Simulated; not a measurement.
# Br2Co, PBE0: a self-consistent calculation at fixed positions

Program: an electronic-structure code (development build), plane waves with its own PAW datasets. The cell is a known structure type with other elements put in, at an estimated volume. It was generated, and needn't be a real material.

## Input

Lengths are in Å, energies in eV and positions fractional. Keys for the starting density, mixing and convergence are left out.

```yaml
crystal:
  lattice:
    - [1.856114, 3.214882, 0.0]
    - [-1.856114, 3.214882, 0.0]
    - [0.0, -2.143251, 6.054524]
  atoms:
    - { symbol: Br, position: [0.273, 0.273, 0.819], spin: 0.0 }
    - { symbol: Br, position: [0.727, 0.727, 0.181], spin: 0.0 }
    - { symbol: Co, position: [0.0, 0.0, 0.0], spin: 3.0 }
kpoints:
  mp_grid: { grid: [6, 6, 3], shift: [0, 0, 0] }
magnetization:
  spin_polarized: true
scf:
  occupations: { method: cold, width: 0.0944 }
hamiltonian:
  pseudopotentials: { kind: paw }
  xc: pbe0
basis:
  ecutwfc: 420
```

## Result

- Free energy: -10695.9517 eV per cell, -3565.3172 eV per atom (its zero depends on the PAW datasets)
- Energy extrapolated to zero smearing: -10695.9517 eV per cell
- Valence electrons: 31
- k-points at the start of the run: 34
- Spin: collinear
- Total spin moment of the cell: about 3.0 μB

Electrons near each atom are the smooth valence density's integral over a sphere (radii in Å: Br 1.40, Co 1.39). The spheres may overlap, only waves up to 11 Å⁻¹ are summed, and the values aren't ionic charges. The spin moments are the program's own, from other spheres that don't overlap.

| Atom | Electrons | Spin moment, μB |
|---|---|---|
| Br 1 | 6.34 | 0.14 |
| Br 2 | 6.34 | 0.14 |
| Co 3 | 16.66 | 2.54 |

Long-wave Fourier components of the smooth valence density, as the integral over the cell of the density times exp(-iG·r), in electrons:

| h k l | d, Å | Re | Im |
|---|---|---|---|
| 0 0 1 | 6.054 | 20.2 | 0.00 |
| 1 1 -1 | 3.166 | 11.9 | 0.00 |
| 1 0 0 | 3.166 | 11.9 | 0.00 |
| 0 1 0 | 3.166 | 11.9 | 0.00 |
| 1 0 -1 | 3.031 | 6.88 | 0.00 |
| 0 1 -1 | 3.031 | 6.88 | 0.00 |
| 1 1 0 | 3.031 | 6.88 | 0.00 |
| 0 0 2 | 3.027 | 8.92 | 0.00 |
| 0 1 1 | 2.624 | 15.2 | 0.00 |
| 1 0 1 | 2.624 | 15.2 | 0.00 |
| 1 1 -2 | 2.624 | 15.2 | 0.00 |
| 0 1 -2 | 2.408 | 8.76 | 0.00 |
| 1 0 -2 | 2.408 | 8.76 | 0.00 |
| 1 1 1 | 2.408 | 8.76 | 0.00 |

This state isn't known to be the ground state.
